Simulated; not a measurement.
# Te3Hf2, PBE: a self-consistent calculation at fixed positions

Program: an electronic-structure code (development build), plane waves with its own PAW datasets. The cell is a crystal's, with a point defect. It was generated, and needn't be a real material.

## Input

Lengths are in Å, energies in eV and positions fractional. Keys for the starting density, mixing and convergence are left out.

```yaml
crystal:
  lattice:
    - [-0.016668, 4.28575, 0.084969]
    - [4.669285, -0.016668, 0.025983]
    - [2.282571, 1.99151, -8.173016]
  atoms:
    - { symbol: Te, position: [0.1394, 0.657736, 0.685478] }
    - { symbol: Te, position: [0.356981, 0.813609, 0.319692] }
    - { symbol: Te, position: [0.590406, 0.600001, 0.818184] }
    - { symbol: Hf, position: [0.015737, 0.009818, 0.003373] }
    - { symbol: Hf, position: [0.723857, 0.233252, 0.50125] }
kpoints:
  mp_grid: { grid: [4, 4, 3], shift: [0.5, 0.0, 0.0] }
magnetization:
  spin_polarized: false
scf:
  occupations: { method: fermi_dirac }
  lower_state_search: "off"
hamiltonian:
  pseudopotentials: { kind: paw }
  xc: pbe
basis:
  ecutwfc: 420
```

## Result

- Free energy: -52375.0616 eV per cell, -10475.0123 eV per atom (its zero depends on the PAW datasets)
- Energy extrapolated to zero smearing: -52374.9484 eV per cell
- Valence electrons: 100
- k-points at the start of the run: 24
- Spin: not polarised

Electrons near each atom are the smooth valence density's integral over a sphere (radii in Å: Te 1.40, Hf 1.40). The spheres may overlap, only waves up to 11 Å⁻¹ are summed, and the values aren't ionic charges.

| Atom | Electrons |
|---|---|
| Te 1 | 14.48 |
| Te 2 | 14.00 |
| Te 3 | 14.45 |
| Hf 4 | 23.54 |
| Hf 5 | 23.55 |

Long-wave Fourier components of the smooth valence density, as its integral over the cell times exp(-iG·r), in electrons:

| h k l | d, Å | Re | Im |
|---|---|---|---|
| 0 0 1 | 8.224 | -5.91 | 13.1 |
| 0 1 0 | 4.505 | 11.5 | 6.42 |
| 0 1 1 | 4.479 | 9.76 | -6.00 |
| 1 0 0 | 4.183 | 7.23 | 6.22 |
| 0 0 2 | 4.112 | 17.5 | 8.12 |
| 1 0 1 | 4.108 | 13.6 | -7.95 |
| 0 1 -1 | 3.574 | 18.7 | 30.0 |
| 0 1 2 | 3.535 | 21.6 | -36.3 |
| 1 0 -1 | 3.438 | 23.4 | -14.9 |
| 1 0 2 | 3.316 | 16.9 | 6.36 |
| 1 -1 0 | 3.169 | -9.36 | 0.36 |
| 1 1 1 | 3.144 | -9.34 | -10.0 |
| 1 -1 -1 | 2.977 | 42.8 | -7.55 |
| 1 1 0 | 2.972 | 43.9 | -6.04 |

This state isn't known to be the ground state.
